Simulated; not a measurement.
# PbVO3, a composed functional: a self-consistent calculation at fixed positions

Program: an electronic-structure code (development build), plane waves with its own PAW datasets. The cell matches entry 4004041 of the Crystallography Open Database, at 1.030 times its volume per atom.

## Input

Lengths are in Å, energies in eV and positions fractional. Keys for the starting density, mixing and convergence are left out.

```yaml
crystal:
  lattice:
    - [3.84053614, 0.0, 0.0]
    - [0.0, 3.84053614, 0.0]
    - [0.0, 0.0, 4.69542701]
  atoms:
    - { symbol: Pb, position: [0.0, 0.0, 0.0], spin: 0.0 }
    - { symbol: V, position: [0.5, 0.5, 0.5677], spin: 2.0 }
    - { symbol: O, position: [0.5, 0.5, 0.2087], spin: 0.0 }
    - { symbol: O, position: [0.5, 0.0, 0.6919], spin: 0.0 }
    - { symbol: O, position: [0.0, 0.5, 0.6919], spin: 0.0 }
kpoints:
  mp_grid: { grid: [5, 5, 4], shift: [0, 0, 0] }
magnetization:
  spin_polarized: true
scf:
  occupations: { method: gaussian, width: 0.1776 }
hamiltonian:
  pseudopotentials: { kind: paw }
  xc:
    exchange: pbe
    correlation: pbe
    exx: { coeff: 0.398, omega: 0.203 }
basis:
  ecutwfc: 420
```

## Result

- Free energy: -16526.4977 eV per cell, -3305.2995 eV per atom (its zero depends on the PAW datasets)
- Energy extrapolated to zero smearing: -16526.4977 eV per cell
- Valence electrons: 45
- k-points at the start of the run: 18
- Spin: collinear
- Total spin moment of the cell: about 1.0 μB

Electrons near each atom are the smooth valence density's integral over a sphere (radii in Å: Pb 1.40, V 1.40, O 0.95). The spheres may overlap, only waves up to 11 Å⁻¹ are summed, and the values aren't ionic charges. The spin moments are the program's own, from other spheres that don't overlap.

| Atom | Electrons | Spin moment, μB |
|---|---|---|
| Pb 1 | 11.86 | 0.00 |
| V 2 | 13.11 | 0.77 |
| O 3 | 5.73 | -0.10 |
| O 4 | 5.76 | 0.01 |
| O 5 | 5.76 | 0.01 |

Long-wave Fourier components of the smooth valence density, as its integral over the cell times exp(-iG·r), in electrons:

| h k l | d, Å | Re | Im |
|---|---|---|---|
| 0 0 1 | 4.695 | -1.56 | 9.10 |
| 0 1 0 | 3.841 | -5.21 | 0.00 |
| 1 0 0 | 3.841 | -5.21 | 0.00 |
| 0 1 1 | 2.973 | 13.6 | 0.99 |
| 0 1 -1 | 2.973 | 13.6 | -0.99 |
| 1 0 1 | 2.973 | 13.6 | 0.99 |
| 1 0 -1 | 2.973 | 13.6 | -0.99 |
| 1 1 0 | 2.716 | 9.93 | 0.00 |
| 1 -1 0 | 2.716 | 9.93 | 0.00 |
| 1 1 1 | 2.351 | 3.10 | -7.87 |
| 1 1 -1 | 2.351 | 3.10 | 7.87 |
| 1 -1 1 | 2.351 | 3.10 | -7.87 |
| 1 -1 -1 | 2.351 | 3.10 | 7.87 |
| 0 0 2 | 2.348 | 1.24 | -11.9 |

This state isn't known to be the ground state.
